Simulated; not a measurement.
# Cs4O8Li2V2, a composed functional: a self-consistent calculation at fixed positions

Program: an electronic-structure code (development build), plane waves with its own PAW datasets. The cell is a slab in vacuum. It was generated, and needn't be a real material.

## Input

Lengths are in Å, energies in eV and positions fractional. Keys for the starting density, mixing and convergence are left out.

```yaml
crystal:
  lattice:
    - [6.243365, 0.0, 0.0]
    - [-0.48846, -8.511337, 0.0]
    - [0.0, 0.0, 17.433571]
  atoms:
    - { symbol: Cs, position: [0.415197, 0.049869, 0.139378], spin: 0.0 }
    - { symbol: Cs, position: [0.94285, 0.548353, 0.346565], spin: 0.0 }
    - { symbol: O, position: [0.416972, 0.410449, 0.159885], spin: 0.0 }
    - { symbol: O, position: [0.930326, 0.915648, 0.320477], spin: 0.0 }
    - { symbol: O, position: [0.187265, 0.711903, 0.18087], spin: 0.0 }
    - { symbol: O, position: [0.172711, 0.210619, 0.307108], spin: 0.0 }
    - { symbol: O, position: [0.656668, 0.717097, 0.181492], spin: 0.0 }
    - { symbol: O, position: [0.681381, 0.210361, 0.311418], spin: 0.0 }
    - { symbol: Li, position: [0.929966, 0.81983, 0.209652], spin: 0.0 }
    - { symbol: Li, position: [0.420095, 0.316689, 0.279578], spin: 0.0 }
    - { symbol: Cs, position: [0.91335, 0.394394, 0.107659], spin: 0.0 }
    - { symbol: Cs, position: [0.908432, 0.909889, 0.015427], spin: 0.0 }
    - { symbol: O, position: [0.423551, 0.552242, 0.305381], spin: 0.0 }
    - { symbol: O, position: [0.931105, 0.061509, 0.184663], spin: 0.0 }
    - { symbol: V, position: [0.434618, 0.603507, 0.205892], spin: 2.0 }
    - { symbol: V, position: [0.935516, 0.092144, 0.280959], spin: 2.0 }
kpoints:
  mp_grid: { grid: [3, 2, 1], shift: [0.5, 0.5, 0.0] }
magnetization:
  spin_polarized: true
scf:
  occupations: { method: fermi_dirac }
hamiltonian:
  pseudopotentials: { kind: paw }
  xc:
    exchange: { pbe: { weight: 1.0, kappa: 1.181, mu: 0.1341 } }
    correlation: { pbe: { weight: 1.0, beta: 0.0309 } }
basis:
  ecutwfc: 420
```

## Result

- Free energy: -33152.7654 eV per cell, -2072.0478 eV per atom (its zero depends on the PAW datasets)
- Energy extrapolated to zero smearing: -33152.6990 eV per cell
- Valence electrons: 116
- k-points at the start of the run: 3
- Spin: collinear
- Total spin moment of the cell: about -0.5 μB

Electrons near each atom are the smooth valence density's integral over a sphere (radii in Å: Cs 1.40, O 0.95, Li 1.40, V 1.40). The spheres may overlap, only waves up to 11 Å⁻¹ are summed, and the values aren't ionic charges. The spin moments are the program's own, from other spheres that don't overlap.

| Atom | Electrons | Spin moment, μB |
|---|---|---|
| Cs 1 | 6.68 | 0.00 |
| Cs 2 | 6.68 | 0.00 |
| O 3 | 5.58 | 0.00 |
| O 4 | 5.68 | -0.02 |
| O 5 | 5.56 | 0.00 |
| O 6 | 5.60 | -0.04 |
| O 7 | 5.68 | 0.00 |
| O 8 | 5.47 | -0.21 |
| Li 9 | 3.39 | 0.00 |
| Li 10 | 3.54 | 0.00 |
| Cs 11 | 6.67 | 0.00 |
| Cs 12 | 6.66 | -0.01 |
| O 13 | 5.58 | 0.00 |
| O 14 | 5.70 | 0.00 |
| V 15 | 13.84 | 0.00 |
| V 16 | 14.22 | 0.02 |

Long-wave Fourier components of the smooth valence density, as its integral over the cell times exp(-iG·r), in electrons:

| h k l | d, Å | Re | Im |
|---|---|---|---|
| 0 0 1 | 17.434 | 18.4 | -94.5 |
| 0 0 2 | 8.717 | -52.8 | -13.8 |
| 0 1 0 | 8.511 | 1.21 | -0.54 |
| 0 1 1 | 7.649 | 0.61 | 8.68 |
| 0 1 -1 | 7.649 | 5.25 | 4.22 |
| 1 0 0 | 6.233 | 11.2 | 4.56 |
| 0 1 2 | 6.090 | 12.5 | 6.85 |
| 0 1 -2 | 6.090 | -5.71 | -1.45 |
| 1 0 1 | 5.869 | -2.00 | -4.87 |
| 1 0 -1 | 5.869 | -3.38 | 4.64 |
| 0 0 3 | 5.811 | -0.04 | 21.4 |
| 1 -1 0 | 5.172 | 24.7 | 16.9 |
| 1 0 2 | 5.070 | -2.34 | 17.3 |
| 1 0 -2 | 5.070 | 9.51 | -9.51 |

This state isn't known to be the ground state.
